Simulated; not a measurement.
# Sb12Ni4, PBE: a self-consistent calculation at fixed positions

Program: an electronic-structure code (development build), plane waves with its own PAW datasets. The cell is a known structure type with other elements put in, then strained and with its atoms displaced. It was generated, and needn't be a real material.

## Input

Lengths are in Å, energies in eV and positions fractional. Keys for the starting density, mixing and convergence are left out.

```yaml
crystal:
  lattice:
    - [-4.533904, 4.534375, 4.549099]
    - [4.547624, -4.555296, 4.58374]
    - [4.55932, 4.580712, -4.57002]
  atoms:
    - { symbol: Sb, position: [0.52255, 0.17055, 0.356447] }
    - { symbol: Sb, position: [0.802496, 0.157099, 0.648577] }
    - { symbol: Sb, position: [0.474929, 0.824891, 0.634176] }
    - { symbol: Sb, position: [0.206909, 0.826422, 0.32181] }
    - { symbol: Sb, position: [0.354062, 0.53307, 0.164516] }
    - { symbol: Sb, position: [0.680964, 0.836515, 0.167632] }
    - { symbol: Sb, position: [0.677075, 0.519261, 0.86784] }
    - { symbol: Sb, position: [0.344482, 0.198832, 0.848903] }
    - { symbol: Sb, position: [0.136245, 0.302866, 0.497563] }
    - { symbol: Sb, position: [0.164487, 0.655615, 0.817402] }
    - { symbol: Sb, position: [0.866638, 0.66484, 0.525852] }
    - { symbol: Sb, position: [0.862076, 0.344241, 0.19175] }
    - { symbol: Ni, position: [0.500714, 0.517478, 0.511239] }
    - { symbol: Ni, position: [0.984818, 0.002356, 0.507689] }
    - { symbol: Ni, position: [0.493678, 0.018644, 0.970725] }
    - { symbol: Ni, position: [0.952282, 0.471576, 0.994661] }
kpoints:
  mp_grid: { grid: [3, 3, 3], shift: [0.0, 0.5, 0.0] }
magnetization:
  spin_polarized: false
scf:
  occupations: { method: fermi_dirac, width: 0.0372 }
  lower_state_search: "off"
hamiltonian:
  pseudopotentials: { kind: paw }
  xc: pbe
basis:
  ecutwfc: 420
```

## Result

- Free energy: -101171.9465 eV per cell, -6323.2467 eV per atom (its zero depends on the PAW datasets)
- Energy extrapolated to zero smearing: -101171.9262 eV per cell
- Valence electrons: 252
- k-points at the start of the run: 14
- Spin: not polarised

Electrons near each atom are the smooth valence density's integral over a sphere (radii in Å: Sb 1.40, Ni 1.38). The spheres may overlap, only waves up to 11 Å⁻¹ are summed, and the values aren't ionic charges.

| Atom | Electrons |
|---|---|
| Sb 1 | 13.16 |
| Sb 2 | 13.26 |
| Sb 3 | 13.28 |
| Sb 4 | 13.19 |
| Sb 5 | 13.12 |
| Sb 6 | 13.17 |
| Sb 7 | 13.24 |
| Sb 8 | 13.18 |
| Sb 9 | 13.19 |
| Sb 10 | 13.13 |
| Sb 11 | 13.15 |
| Sb 12 | 13.23 |
| Ni 13 | 17.74 |
| Ni 14 | 18.04 |
| Ni 15 | 17.83 |
| Ni 16 | 18.15 |

Long-wave Fourier components of the smooth valence density, as its integral over the cell times exp(-iG·r), in electrons:

| h k l | d, Å | Re | Im |
|---|---|---|---|
| 0 1 -1 | 6.466 | -20.1 | -3.22 |
| 0 0 1 | 6.460 | -16.9 | 3.24 |
| 0 1 0 | 6.458 | -14.8 | -0.57 |
| 1 0 -1 | 6.439 | -15.1 | 3.67 |
| 1 0 0 | 6.437 | -13.0 | 6.53 |
| 1 -1 0 | 6.424 | -20.4 | 2.82 |
| 1 1 -1 | 4.566 | -52.8 | 1.68 |
| 1 -1 1 | 4.558 | -43.8 | -8.49 |
| 1 -1 -1 | 4.553 | -55.7 | -12.4 |
| 0 1 -2 | 3.733 | -17.4 | -9.87 |
| 0 2 -1 | 3.731 | -7.69 | 3.50 |
| 1 1 -2 | 3.731 | -11.4 | 0.08 |
| 0 1 1 | 3.728 | -14.7 | -2.91 |
| 1 1 0 | 3.727 | -6.67 | -7.50 |

This state isn't known to be the ground state.
